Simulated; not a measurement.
# ZrRb2Cl6, PBE: a self-consistent calculation at fixed positions

Program: an electronic-structure code (development build), plane waves with its own PAW datasets. The cell is a known structure type with other elements put in, at an estimated volume. It was generated, and needn't be a real material.

## Input

Lengths are in Å, energies in eV and positions fractional. Keys for the starting density, mixing and convergence are left out.

```yaml
crystal:
  lattice:
    - [0.0, 5.268917, 5.268917]
    - [5.268917, 0.0, 5.268917]
    - [5.268917, 5.268917, 0.0]
  atoms:
    - { symbol: Zr, position: [0.0, 0.0, 0.0] }
    - { symbol: Rb, position: [0.25, 0.25, 0.25] }
    - { symbol: Rb, position: [0.75, 0.75, 0.75] }
    - { symbol: Cl, position: [0.765, 0.235, 0.235] }
    - { symbol: Cl, position: [0.235, 0.765, 0.235] }
    - { symbol: Cl, position: [0.235, 0.765, 0.765] }
    - { symbol: Cl, position: [0.765, 0.235, 0.765] }
    - { symbol: Cl, position: [0.235, 0.235, 0.765] }
    - { symbol: Cl, position: [0.765, 0.765, 0.235] }
kpoints:
  mp_grid: { grid: [3, 3, 3], shift: [0.0, 0.0, 0.0] }
magnetization:
  spin_polarized: false
scf:
  occupations: { method: fermi_dirac }
  lower_state_search: "off"
hamiltonian:
  pseudopotentials: { kind: paw }
  xc: pbe
basis:
  ecutwfc: 420
```

## Result

- Free energy: -17213.3540 eV per cell, -1912.5949 eV per atom (its zero depends on the PAW datasets)
- Energy extrapolated to zero smearing: -17213.3540 eV per cell
- Valence electrons: 72
- k-points at the start of the run: 4
- Spin: not polarised

Electrons near each atom are the smooth valence density's integral over a sphere (radii in Å: Zr 1.40, Rb 1.40, Cl 1.28). The spheres may overlap, only waves up to 11 Å⁻¹ are summed, and the values aren't ionic charges.

| Atom | Electrons |
|---|---|
| Zr 1 | 9.97 |
| Rb 2 | 7.42 |
| Rb 3 | 7.42 |
| Cl 4 | 6.23 |
| Cl 5 | 6.23 |
| Cl 6 | 6.23 |
| Cl 7 | 6.23 |
| Cl 8 | 6.23 |
| Cl 9 | 6.23 |

Long-wave Fourier components of the smooth valence density, as its integral over the cell times exp(-iG·r), in electrons:

| h k l | d, Å | Re | Im |
|---|---|---|---|
| 0 0 1 | 6.084 | 12.9 | 0.00 |
| 0 1 0 | 6.084 | 12.9 | 0.00 |
| 1 0 0 | 6.084 | 12.9 | 0.00 |
| 1 1 1 | 6.084 | 12.9 | 0.00 |
| 0 1 1 | 5.269 | 7.33 | 0.00 |
| 1 0 1 | 5.269 | 7.33 | 0.00 |
| 1 1 0 | 5.269 | 7.33 | 0.00 |
| 0 1 -1 | 3.726 | 8.86 | 0.00 |
| 1 0 -1 | 3.726 | 8.86 | 0.00 |
| 1 1 2 | 3.726 | 8.86 | 0.00 |
| 1 2 1 | 3.726 | 8.86 | 0.00 |
| 1 -1 0 | 3.726 | 8.86 | 0.00 |
| 2 1 1 | 3.726 | 8.86 | 0.00 |
| 0 1 2 | 3.177 | 5.42 | 0.00 |

This state isn't known to be the ground state.
